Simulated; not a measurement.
# GaMn3CAl2O2Cl2, r2SCAN: a self-consistent calculation at fixed positions

Program: an electronic-structure code (development build), plane waves with its own PAW datasets. The cell is a stack of two films. It was generated, and needn't be a real material.

## Input

Lengths are in Å, energies in eV and positions fractional. Keys for the starting density, mixing and convergence are left out.

```yaml
crystal:
  lattice:
    - [3.759559, 0.012924, -0.056951]
    - [-0.012907, -3.743342, 0.002582]
    - [-0.172808, -0.007844, 11.324764]
  atoms:
    - { symbol: Ga, position: [0.094177, 0.171134, 0.09434] }
    - { symbol: Mn, position: [0.594409, 0.137704, 0.28627], spin: -4.5 }
    - { symbol: Mn, position: [0.088817, 0.653685, 0.271961], spin: 4.5 }
    - { symbol: Mn, position: [0.625481, 0.692471, 0.107174], spin: 4.5 }
    - { symbol: C, position: [0.586189, 0.672122, 0.26948] }
    - { symbol: Al, position: [0.405373, 0.110553, 0.721728] }
    - { symbol: Al, position: [0.895187, 0.635323, 0.63548] }
    - { symbol: O, position: [0.38541, 0.638437, 0.636236] }
    - { symbol: O, position: [0.889726, 0.135045, 0.716417] }
    - { symbol: Cl, position: [0.392351, 0.602097, 0.86578] }
    - { symbol: Cl, position: [0.891044, 0.124287, 0.489983] }
kpoints:
  mp_grid: { grid: [5, 5, 2], shift: [0.5, 0.5, 0.0] }
magnetization:
  spin_polarized: true
scf:
  occupations: { method: fermi_dirac }
hamiltonian:
  pseudopotentials: { kind: paw }
  xc: r2scan
basis:
  ecutwfc: 500
```

## Result

- Free energy: -20143.6208 eV per cell, -1831.2383 eV per atom (its zero depends on the PAW datasets)
- Energy extrapolated to zero smearing: -20143.5724 eV per cell
- Valence electrons: 94
- k-points at the start of the run: 26
- Spin: collinear
- Total spin moment of the cell: about 3.3 μB

Electrons near each atom are the smooth valence density's integral over a sphere (radii in Å: Ga 1.40, Mn 1.40, C 1.06, Al 1.40, O 0.95, Cl 1.28). The spheres may overlap, only waves up to 11 Å⁻¹ are summed, and the values aren't ionic charges. The spin moments are the program's own, from other spheres that don't overlap.

| Atom | Electrons | Spin moment, μB |
|---|---|---|
| Ga 1 | 12.12 | -0.10 |
| Mn 2 | 15.12 | -2.61 |
| Mn 3 | 15.08 | 2.79 |
| Mn 4 | 14.71 | 2.81 |
| C 5 | 4.48 | -0.06 |
| Al 6 | 2.82 | 0.00 |
| Al 7 | 2.82 | 0.00 |
| O 8 | 5.85 | 0.00 |
| O 9 | 5.85 | 0.00 |
| Cl 10 | 6.28 | 0.00 |
| Cl 11 | 6.32 | 0.00 |

Long-wave Fourier components of the smooth valence density, as its integral over the cell times exp(-iG·r), in electrons:

| h k l | d, Å | Re | Im |
|---|---|---|---|
| 0 0 1 | 11.321 | 6.62 | -29.3 |
| 0 0 2 | 5.660 | -23.5 | -17.0 |
| 0 0 3 | 3.774 | 5.96 | 2.32 |
| 1 0 0 | 3.758 | -2.05 | 4.45 |
| 0 1 0 | 3.743 | 0.06 | 4.99 |
| 1 0 -1 | 3.600 | -7.71 | -2.80 |
| 0 1 1 | 3.555 | 0.31 | 2.74 |
| 0 1 -1 | 3.553 | -7.31 | 5.49 |
| 1 0 1 | 3.535 | 2.83 | -1.68 |
| 1 0 -2 | 3.176 | 1.88 | 1.74 |
| 0 1 2 | 3.124 | 5.14 | -4.37 |
| 0 1 -2 | 3.120 | -1.22 | -4.09 |
| 1 0 2 | 3.088 | 4.86 | -3.53 |
| 0 0 4 | 2.830 | 0.05 | -20.1 |

This state isn't known to be the ground state.
